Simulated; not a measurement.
# PrO2, r2SCAN: a self-consistent calculation at fixed positions

Program: an electronic-structure code (development build), plane waves with its own PAW datasets. The cell is a slab in vacuum. It was generated, and needn't be a real material.

## Input

Lengths are in Å, energies in eV and positions fractional. Keys for the starting density, mixing and convergence are left out.

```yaml
crystal:
  lattice:
    - [3.72859, 0.0, 0.0]
    - [-0.086049, 3.717419, 0.0]
    - [0.0, 0.0, 18.18823131]
  atoms:
    - { symbol: Pr, position: [0.11261, 0.089151, 0.46733516] }
    - { symbol: O, position: [0.628393, 0.096354, 0.53177902] }
    - { symbol: O, position: [0.144002, 0.633315, 0.53266484] }
kpoints:
  mp_grid: { grid: [5, 5, 1], shift: [0.0, 0.0, 0.0] }
magnetization:
  spin_polarized: false
scf:
  occupations: { method: fermi_dirac, width: 0.0214 }
hamiltonian:
  pseudopotentials: { kind: paw }
  xc: r2scan
efield:
  axis: 3
  dipole_correction: true
  amplitude: -0.118
basis:
  ecutwfc: 500
```

## Result

- Free energy: -8084.3100 eV per cell, -2694.7700 eV per atom (its zero depends on the PAW datasets)
- Energy extrapolated to zero smearing: -8084.3027 eV per cell
- Valence electrons: 25
- k-points at the start of the run: 13
- Spin: not polarised

Electrons near each atom are the smooth valence density's integral over a sphere (radii in Å: Pr 1.40, O 0.95). The spheres may overlap, only waves up to 11 Å⁻¹ are summed, and the values aren't ionic charges.

| Atom | Electrons |
|---|---|
| Pr 1 | 10.69 |
| O 2 | 5.52 |
| O 3 | 5.53 |

Long-wave Fourier components of the smooth valence density, as its integral over the cell times exp(-iG·r), in electrons:

| h k l | d, Å | Re | Im |
|---|---|---|---|
| 0 0 1 | 18.188 | -24.0 | -0.02 |
| 0 0 2 | 9.094 | 21.4 | -0.23 |
| 0 0 3 | 6.063 | -17.6 | 0.76 |
| 0 0 4 | 4.547 | 13.4 | -1.46 |
| 1 0 0 | 3.728 | 5.05 | -4.94 |
| 0 1 0 | 3.717 | 6.79 | -2.90 |
| 1 0 1 | 3.652 | -5.71 | 3.59 |
| 1 0 -1 | 3.652 | -3.98 | 5.88 |
| 0 1 1 | 3.642 | -7.50 | 1.70 |
| 0 1 -1 | 3.642 | -5.58 | 3.86 |
| 0 0 5 | 3.638 | -9.06 | 2.18 |
| 1 0 2 | 3.449 | 5.86 | -2.05 |
| 1 0 -2 | 3.449 | 2.67 | -6.32 |
| 0 1 2 | 3.441 | 7.62 | -0.43 |

This state isn't known to be the ground state.
